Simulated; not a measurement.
# K2C2O8H4, r2SCAN: a self-consistent calculation at fixed positions

Program: an electronic-structure code (development build), plane waves with its own PAW datasets. The cell is a known structure type with other elements put in, at an estimated volume. It was generated, and needn't be a real material.

## Input

Lengths are in Å, energies in eV and positions fractional. Keys for the starting density, mixing and convergence are left out.

```yaml
crystal:
  lattice:
    - [-3.567908, 3.567908, 3.347015]
    - [3.567908, -3.567908, 3.347015]
    - [3.567908, 3.567908, -3.347015]
  atoms:
    - { symbol: K, position: [0.5, 0.5, 0.0] }
    - { symbol: K, position: [0.25, 0.75, 0.5] }
    - { symbol: C, position: [0.0, 0.0, 0.0] }
    - { symbol: C, position: [0.75, 0.25, 0.5] }
    - { symbol: O, position: [0.22, 0.283, 0.225] }
    - { symbol: O, position: [0.717, 0.942, 0.937] }
    - { symbol: O, position: [0.058, 0.995, 0.775] }
    - { symbol: O, position: [0.005, 0.78, 0.063] }
    - { symbol: O, position: [0.53, 0.255, 0.563] }
    - { symbol: O, position: [0.033, 0.47, 0.725] }
    - { symbol: O, position: [0.692, 0.967, 0.437] }
    - { symbol: O, position: [0.745, 0.308, 0.275] }
    - { symbol: H, position: [0.375, 0.27, 0.395] }
    - { symbol: H, position: [0.73, 0.125, 0.105] }
    - { symbol: H, position: [0.875, 0.98, 0.605] }
    - { symbol: H, position: [0.02, 0.625, 0.895] }
kpoints:
  mp_grid: { grid: [4, 4, 4], shift: [0.0, 0.0, 0.0] }
magnetization:
  spin_polarized: false
scf:
  occupations: { method: fermi_dirac }
  lower_state_search: "off"
hamiltonian:
  pseudopotentials: { kind: paw }
  xc: r2scan
basis:
  ecutwfc: 500
```

## Result

- Free energy: -8195.2424 eV per cell, -512.2026 eV per atom (its zero depends on the PAW datasets)
- Energy extrapolated to zero smearing: -8195.0602 eV per cell
- Valence electrons: 78
- k-points at the start of the run: 13
- Spin: not polarised

Electrons near each atom are the smooth valence density's integral over a sphere (radii in Å: K 1.40, C 1.06, O 0.95, H 0.66). The spheres may overlap, only waves up to 11 Å⁻¹ are summed, and the values aren't ionic charges.

| Atom | Electrons |
|---|---|
| K 1 | 7.89 |
| K 2 | 7.89 |
| C 3 | 4.49 |
| C 4 | 4.49 |
| O 5 | 5.75 |
| O 6 | 5.75 |
| O 7 | 5.75 |
| O 8 | 5.75 |
| O 9 | 5.75 |
| O 10 | 5.75 |
| O 11 | 5.75 |
| O 12 | 5.75 |
| H 13 | 0.82 |
| H 14 | 0.82 |
| H 15 | 0.82 |
| H 16 | 0.82 |

Long-wave Fourier components of the smooth valence density, as its integral over the cell times exp(-iG·r), in electrons:

| h k l | d, Å | Re | Im |
|---|---|---|---|
| 0 1 0 | 4.882 | 4.83 | -4.83 |
| 0 1 -1 | 4.882 | 4.83 | 4.83 |
| 1 0 0 | 4.882 | 4.83 | 4.83 |
| 1 0 -1 | 4.882 | 4.83 | -4.83 |
| 1 -1 -1 | 3.568 | 20.6 | 0.00 |
| 1 -1 1 | 3.568 | 20.6 | 0.00 |
| 0 1 1 | 2.881 | -6.51 | 7.83 |
| 1 -2 0 | 2.881 | 7.83 | 6.51 |
| 1 -2 1 | 2.881 | -6.51 | 7.83 |
| 2 -1 0 | 2.881 | -6.51 | -7.83 |
| 2 -1 -1 | 2.881 | 7.83 | -6.51 |
| 0 1 -2 | 2.881 | 7.83 | 6.51 |
| 1 0 1 | 2.881 | 7.83 | 6.51 |
| 1 0 -2 | 2.881 | -6.51 | 7.83 |

This state isn't known to be the ground state.
